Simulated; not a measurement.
# Gd3NIn, r2SCAN with spin-orbit coupling: a self-consistent calculation at fixed positions

Program: an electronic-structure code (development build), plane waves with its own PAW datasets. The cell is a known structure type with other elements put in, then strained and with its atoms displaced. It was generated, and needn't be a real material.

## Input

Lengths are in Å, energies in eV and positions fractional. Keys for the starting density, mixing and convergence are left out.

```yaml
crystal:
  lattice:
    - [5.018988, 0.083158, -0.079655]
    - [0.083158, 4.923032, -0.164]
    - [-0.079655, -0.164, 4.931403]
  atoms:
    - { symbol: Gd, position: [0.494069, 0.510658, 0.934569], spin: 7, spin_axis: [0.99974, 0.01656, -0.01587] }
    - { symbol: Gd, position: [0.964592, 0.490961, 0.497295], spin: 7, spin_axis: [0.99974, 0.01656, -0.01587] }
    - { symbol: Gd, position: [0.466698, 0.990302, 0.494471], spin: 7, spin_axis: [0.99974, 0.01656, -0.01587] }
    - { symbol: "N", position: [0.495922, 0.466366, 0.467063] }
    - { symbol: In, position: [0.991372, 0.960642, 0.992063] }
kpoints:
  mp_grid: { grid: [4, 4, 4], shift: [0.5, 0.5, 0.5] }
magnetization:
  noncollinear: true
  spin_orbit: true
scf:
  occupations: { method: fermi_dirac }
hamiltonian:
  pseudopotentials: { kind: paw_fr }
  xc: r2scan
basis:
  ecutwfc: 500
```

## Result

- Free energy: -33973.9098 eV per cell, -6794.7820 eV per atom (its zero depends on the PAW datasets)
- Energy extrapolated to zero smearing: -33973.8858 eV per cell
- Valence electrons: 72
- k-points at the start of the run: 64
- Spin: spinor wavefunctions
- Total spin moment of the cell: about (21.9, 0.4, -0.3) μB

Electrons near each atom are the smooth valence density's integral over a sphere (radii in Å: Gd 1.40, N 1.02, In 1.40). The spheres may overlap, only waves up to 11 Å⁻¹ are summed, and the values aren't ionic charges. The spin moments are the program's own, under a smooth weight round each atom that overlaps its neighbours', so an atom can show some of a neighbour's spin and they needn't add up to the total.

| Atom | Electrons | Spin moment (x, y, z), μB |
|---|---|---|
| Gd 1 | 15.77 | 6.84, 0.11, -0.11 |
| Gd 2 | 15.72 | 6.83, 0.11, -0.11 |
| Gd 3 | 15.73 | 6.84, 0.11, -0.11 |
| N 4 | 4.86 | 0.05, 0.00, 0.00 |
| In 5 | 11.52 | -0.09, 0.00, 0.00 |

Long-wave Fourier components of the smooth valence density, as its integral over the cell times exp(-iG·r), in electrons:

| h k l | d, Å | Re | Im |
|---|---|---|---|
| 1 0 0 | 5.015 | -8.21 | 0.12 |
| 0 0 1 | 4.921 | -9.18 | 4.57 |
| 0 1 0 | 4.913 | -8.29 | 2.65 |
| 0 1 -1 | 3.597 | 2.03 | 7.41 |
| 1 0 -1 | 3.567 | 1.68 | 3.28 |
| 1 1 0 | 3.567 | 1.23 | -3.25 |
| 1 0 1 | 3.461 | 1.80 | -3.22 |
| 1 -1 0 | 3.455 | 0.83 | -4.79 |
| 0 1 1 | 3.368 | 0.75 | -0.09 |
| 1 1 -1 | 2.988 | 33.1 | 2.44 |
| 1 -1 1 | 2.862 | 31.9 | 7.44 |
| 1 1 1 | 2.797 | 31.2 | 10.4 |
| 1 -1 -1 | 2.795 | 32.3 | -0.82 |
| 2 0 0 | 2.508 | 33.8 | 8.76 |

This state isn't known to be the ground state.
